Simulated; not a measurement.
# Zn2Mn4O8, r2SCAN: a self-consistent calculation at fixed positions

Program: an electronic-structure code (development build), plane waves with its own PAW datasets. The cell is a slab in vacuum. It was generated, and needn't be a real material.

## Input

Lengths are in Å, energies in eV and positions fractional. Keys for the starting density, mixing and convergence are left out.

```yaml
crystal:
  lattice:
    - [6.305334, 0.0, 0.0]
    - [0.837859, 6.222301, 0.0]
    - [0.0, 0.0, 12.970754]
  atoms:
    - { symbol: Zn, position: [0.179664, 0.817384, 0.115448] }
    - { symbol: Zn, position: [0.22481, 0.336043, 0.284522] }
    - { symbol: Mn, position: [0.695682, 0.074253, 0.199448] }
    - { symbol: Mn, position: [0.945002, 0.314095, 0.041037] }
    - { symbol: Mn, position: [0.444116, 0.315341, 0.041349] }
    - { symbol: Mn, position: [0.708319, 0.58302, 0.205641] }
    - { symbol: O, position: [0.938255, 0.310651, 0.189112] }
    - { symbol: O, position: [0.176275, 0.538042, 0.035926] }
    - { symbol: O, position: [0.694279, 0.527445, 0.0532] }
    - { symbol: O, position: [0.942189, 0.819697, 0.211905] }
    - { symbol: O, position: [0.470693, 0.80511, 0.20632] }
    - { symbol: O, position: [0.478645, 0.306426, 0.192025] }
    - { symbol: O, position: [0.193728, 0.082955, 0.032495] }
    - { symbol: O, position: [0.689753, 0.081424, 0.052564] }
kpoints:
  mp_grid: { grid: [3, 3, 1], shift: [0.0, 0.5, 0.0] }
magnetization:
  spin_polarized: false
scf:
  occupations: { method: fermi_dirac, width: 0.0117 }
  lower_state_search: "off"
hamiltonian:
  pseudopotentials: { kind: paw }
  xc: r2scan
basis:
  ecutwfc: 500
```

## Result

- Free energy: -26801.1541 eV per cell, -1914.3682 eV per atom (its zero depends on the PAW datasets)
- Energy extrapolated to zero smearing: -26801.1473 eV per cell
- Valence electrons: 132
- k-points at the start of the run: 5
- Spin: not polarised

Electrons near each atom are the smooth valence density's integral over a sphere (radii in Å: Zn 1.40, Mn 1.40, O 0.95). The spheres may overlap, only waves up to 11 Å⁻¹ are summed, and the values aren't ionic charges.

| Atom | Electrons |
|---|---|
| Zn 1 | 11.40 |
| Zn 2 | 10.95 |
| Mn 3 | 14.66 |
| Mn 4 | 14.62 |
| Mn 5 | 14.41 |
| Mn 6 | 14.42 |
| O 7 | 5.60 |
| O 8 | 5.55 |
| O 9 | 5.56 |
| O 10 | 5.55 |
| O 11 | 5.53 |
| O 12 | 5.69 |
| O 13 | 5.55 |
| O 14 | 5.56 |

Long-wave Fourier components of the smooth valence density, as the integral over the cell of the density times exp(-iG·r), in electrons:

| h k l | d, Å | Re | Im |
|---|---|---|---|
| 0 0 1 | 12.971 | 73.3 | -83.4 |
| 0 0 2 | 6.485 | -6.29 | -60.0 |
| 1 0 0 | 6.249 | -1.74 | 7.62 |
| 0 1 0 | 6.222 | -12.2 | -26.4 |
| 1 0 1 | 5.630 | 11.8 | 6.72 |
| 1 0 -1 | 5.630 | -9.83 | -0.73 |
| 0 1 1 | 5.610 | -15.0 | -13.4 |
| 0 1 -1 | 5.610 | 1.93 | -23.3 |
| 1 1 0 | 4.737 | -0.64 | 4.15 |
| 1 0 2 | 4.500 | 18.2 | -12.7 |
| 1 0 -2 | 4.500 | -5.49 | -16.2 |
| 0 1 2 | 4.490 | -7.11 | -16.1 |
| 0 1 -2 | 4.490 | -2.32 | -14.7 |
| 1 1 1 | 4.449 | 12.7 | 2.71 |

This state isn't known to be the ground state. Spin polarisation was switched off, and a magnetic state may lie much lower.
